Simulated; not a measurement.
# Cs2SrSb2, HSE06: a self-consistent calculation at fixed positions

Program: an electronic-structure code (development build), plane waves with its own PAW datasets. The cell is a known structure type with other elements put in, at an estimated volume. It was generated, and needn't be a real material.

## Input

Lengths are in Å, energies in eV and positions fractional. Keys for the starting density, mixing and convergence are left out.

```yaml
crystal:
  lattice:
    - [0.0, 5.184508, 0.0]
    - [5.184508, 0.0, 0.0]
    - [2.592254, 2.592254, -6.26305]
  atoms:
    - { symbol: Cs, position: [0.75, 0.25, 0.5] }
    - { symbol: Cs, position: [0.25, 0.75, 0.5] }
    - { symbol: Sr, position: [0.0, 0.0, 0.0] }
    - { symbol: Sb, position: [0.375, 0.375, 0.25] }
    - { symbol: Sb, position: [0.625, 0.625, 0.75] }
kpoints:
  mp_grid: { grid: [2, 2, 2], shift: [0, 0, 0] }
magnetization:
  spin_polarized: false
scf:
  occupations: { method: fermi_dirac }
hamiltonian:
  pseudopotentials: { kind: paw }
  xc: hse06
basis:
  ecutwfc: 420
```

## Result

The hybrid ran on the mesh above. Its free energy and density were then corrected to a 4×4×3 mesh, by adding the change that a PBE run showed between the two meshes.

- Free energy: -27872.0213 eV per cell, -5574.4043 eV per atom (its zero depends on the PAW datasets)
- Valence electrons: 58
- k-points at the start of the run: 4
- Spin: not polarised

Electrons near each atom are the smooth valence density's integral over a sphere (radii in Å: Cs 1.40, Sr 1.40, Sb 1.40). The spheres may overlap, only waves up to 11 Å⁻¹ are summed, and the values aren't ionic charges.

| Atom | Electrons |
|---|---|
| Cs 1 | 6.88 |
| Cs 2 | 6.88 |
| Sr 3 | 7.91 |
| Sb 4 | 13.26 |
| Sb 5 | 13.26 |

Long-wave Fourier components of the smooth valence density, as its integral over the cell times exp(-iG·r), in electrons:

| h k l | d, Å | Re | Im |
|---|---|---|---|
| 0 0 1 | 6.263 | -5.66 | 0.00 |
| 0 1 0 | 4.790 | -10.2 | 0.00 |
| 0 1 1 | 4.790 | -10.2 | 0.00 |
| 1 0 0 | 4.790 | -10.2 | 0.00 |
| 1 0 1 | 4.790 | -10.2 | 0.00 |
| 1 1 1 | 3.666 | 17.8 | 0.00 |
| 1 -1 0 | 3.666 | 17.8 | 0.00 |
| 0 1 2 | 3.252 | 18.6 | 0.00 |
| 0 1 -1 | 3.252 | 18.6 | 0.00 |
| 1 0 2 | 3.252 | 18.6 | 0.00 |
| 1 0 -1 | 3.252 | 18.6 | 0.00 |
| 1 1 0 | 3.164 | 11.3 | 0.00 |
| 1 1 2 | 3.164 | 11.3 | 0.00 |
| 1 -1 1 | 3.164 | 11.3 | 0.00 |

This state isn't known to be the ground state.
